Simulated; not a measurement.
# Dy4Ge4Al2, PBE: a self-consistent calculation at fixed positions

Program: an electronic-structure code (development build), plane waves with its own PAW datasets. The cell matches entry 2208444 of the Crystallography Open Database, at 0.976 times its volume per atom.

## Input

Lengths are in Å, energies in eV and positions fractional. Keys for the starting density, mixing and convergence are left out.

```yaml
crystal:
  lattice:
    - [6.96234972, 0.0, 0.0]
    - [0.0, 6.96234972, 0.0]
    - [0.0, 0.0, 4.25636738]
  atoms:
    - { symbol: Dy, position: [0.17662, 0.67662, 0.5], spin: 5.0 }
    - { symbol: Dy, position: [0.32338, 0.17662, 0.5], spin: 5.0 }
    - { symbol: Dy, position: [0.82338, 0.32338, 0.5], spin: 5.0 }
    - { symbol: Dy, position: [0.67662, 0.82338, 0.5], spin: 5.0 }
    - { symbol: Ge, position: [0.6275, 0.1275, 0.0] }
    - { symbol: Ge, position: [0.8725, 0.6275, 0.0] }
    - { symbol: Ge, position: [0.3725, 0.8725, 0.0] }
    - { symbol: Ge, position: [0.1275, 0.3725, 0.0] }
    - { symbol: Al, position: [0.0, 0.0, 0.0] }
    - { symbol: Al, position: [0.5, 0.5, 0.0] }
kpoints:
  mp_grid: { grid: [3, 3, 4], shift: [0.5, 0.5, 0.0] }
magnetization:
  spin_polarized: true
scf:
  occupations: { method: fermi_dirac, width: 0.0177 }
hamiltonian:
  pseudopotentials: { kind: paw }
  xc: pbe
basis:
  ecutwfc: 420
```

## Result

- Free energy: -60683.1753 eV per cell, -6068.3175 eV per atom (its zero depends on the PAW datasets)
- Energy extrapolated to zero smearing: -60683.1586 eV per cell
- Valence electrons: 142
- k-points at the start of the run: 19 (the crystal's symmetry wasn't imposed)
- Spin: collinear
- Total spin moment of the cell: about 18.5 μB

Electrons near each atom are the smooth valence density's integral over a sphere (radii in Å: Dy 1.40, Ge 1.40, Al 1.40). The spheres may overlap, only waves up to 11 Å⁻¹ are summed, and the values aren't ionic charges. The spin moments are the program's own, from other spheres that don't overlap.

| Atom | Electrons | Spin moment, μB |
|---|---|---|
| Dy 1 | 17.91 | 4.65 |
| Dy 2 | 17.91 | 4.66 |
| Dy 3 | 17.91 | 4.65 |
| Dy 4 | 17.91 | 4.65 |
| Ge 5 | 13.18 | -0.01 |
| Ge 6 | 13.18 | -0.02 |
| Ge 7 | 13.18 | -0.02 |
| Ge 8 | 13.18 | -0.01 |
| Al 9 | 1.95 | -0.03 |
| Al 10 | 1.96 | -0.03 |

Long-wave Fourier components of the smooth valence density, as the integral over the cell of the density times exp(-iG·r), in electrons:

| h k l | d, Å | Re | Im |
|---|---|---|---|
| 1 1 0 | 4.923 | -32.9 | 0.00 |
| 1 -1 0 | 4.923 | -32.9 | -0.01 |
| 0 0 1 | 4.256 | -13.5 | 0.00 |
| 0 2 0 | 3.481 | -33.2 | 0.00 |
| 2 0 0 | 3.481 | -33.2 | 0.00 |
| 1 1 1 | 3.220 | -7.78 | 0.00 |
| 1 1 -1 | 3.220 | -7.78 | 0.00 |
| 1 -1 1 | 3.220 | -7.78 | 0.00 |
| 1 -1 -1 | 3.220 | -7.77 | 0.01 |
| 1 2 0 | 3.114 | -8.22 | -0.01 |
| 1 -2 0 | 3.114 | 8.22 | 0.01 |
| 2 1 0 | 3.114 | 8.22 | 0.00 |
| 2 -1 0 | 3.114 | -8.22 | -0.01 |
| 0 2 1 | 2.695 | 27.2 | 0.00 |

This state isn't known to be the ground state. An open f shell has many self-consistent states, and a run often ends in a higher one.
